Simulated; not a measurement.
# Ti4Ag4S4, r2SCAN: a self-consistent calculation at fixed positions

Program: an electronic-structure code (development build), plane waves with its own PAW datasets. The cell is a known structure type with other elements put in, at an estimated volume. It was generated, and needn't be a real material.

## Input

Lengths are in Å, energies in eV and positions fractional. Keys for the starting density, mixing and convergence are left out.

```yaml
crystal:
  lattice:
    - [2.02290888, 3.29775535, 0.0]
    - [4.04581777, -6.5955107, 0.0]
    - [0.0, 0.0, -7.94112581]
  atoms:
    - { symbol: Ti, position: [0.4328, 0.2836, 0.7514], spin: 1.0 }
    - { symbol: Ti, position: [0.4328, 0.7836, 0.7514], spin: 1.0 }
    - { symbol: Ti, position: [0.5672, 0.2164, 0.2514], spin: 1.0 }
    - { symbol: Ti, position: [0.5672, 0.7164, 0.2514], spin: 1.0 }
    - { symbol: Ag, position: [0.995, 0.0025, 0.5] }
    - { symbol: Ag, position: [0.995, 0.5025, 0.5] }
    - { symbol: Ag, position: [0.005, 0.4975, 0.0] }
    - { symbol: Ag, position: [0.005, 0.9975, 0.0] }
    - { symbol: S, position: [0.7859, 0.10705, 0.7516] }
    - { symbol: S, position: [0.7859, 0.60705, 0.7516] }
    - { symbol: S, position: [0.2141, 0.39295, 0.2516] }
    - { symbol: S, position: [0.2141, 0.89295, 0.2516] }
kpoints:
  mp_grid: { grid: [5, 3, 3], shift: [0.5, 0.5, 0.0] }
magnetization:
  spin_polarized: true
scf:
  occupations: { method: fermi_dirac }
hamiltonian:
  pseudopotentials: { kind: paw }
  xc: r2scan
basis:
  ecutwfc: 500
```

## Result

- Free energy: -44059.1014 eV per cell, -3671.5918 eV per atom (its zero depends on the PAW datasets)
- Energy extrapolated to zero smearing: -44058.9386 eV per cell
- Valence electrons: 148
- k-points at the start of the run: 16
- Spin: collinear
- Total spin moment of the cell: about 0.6 μB

Electrons near each atom are the smooth valence density's integral over a sphere (radii in Å: Ti 1.40, Ag 1.40, S 1.32). The spheres may overlap, only waves up to 11 Å⁻¹ are summed, and the values aren't ionic charges. The spin moments are the program's own, from other spheres that don't overlap.

| Atom | Electrons | Spin moment, μB |
|---|---|---|
| Ti 1 | 11.24 | 0.09 |
| Ti 2 | 11.24 | 0.09 |
| Ti 3 | 11.24 | 0.09 |
| Ti 4 | 11.24 | 0.09 |
| Ag 5 | 18.23 | 0.00 |
| Ag 6 | 18.23 | 0.00 |
| Ag 7 | 18.23 | 0.00 |
| Ag 8 | 18.23 | 0.00 |
| S 9 | 5.82 | 0.00 |
| S 10 | 5.82 | 0.00 |
| S 11 | 5.82 | 0.00 |
| S 12 | 5.82 | 0.00 |

Long-wave Fourier components of the smooth valence density, as its integral over the cell times exp(-iG·r), in electrons:

| h k l | d, Å | Re | Im |
|---|---|---|---|
| 0 0 2 | 3.971 | 9.57 | 0.92 |
| 0 2 0 | 3.449 | 28.5 | 0.00 |
| 1 0 0 | 3.449 | 28.5 | 0.00 |
| 1 -2 0 | 3.298 | 63.9 | 0.00 |
| 0 2 1 | 3.163 | -1.14 | 1.64 |
| 0 2 -1 | 3.163 | 1.14 | 1.64 |
| 1 0 1 | 3.163 | 1.12 | -1.64 |
| 1 0 -1 | 3.163 | -1.12 | -1.64 |
| 1 -2 1 | 3.046 | -26.8 | -2.97 |
| 1 -2 -1 | 3.046 | 26.8 | -2.97 |
| 0 2 2 | 2.604 | 66.7 | -0.38 |
| 0 2 -2 | 2.604 | 66.7 | 0.38 |
| 1 0 2 | 2.604 | 66.7 | -0.38 |
| 1 0 -2 | 2.604 | 66.7 | 0.38 |

This state isn't known to be the ground state.
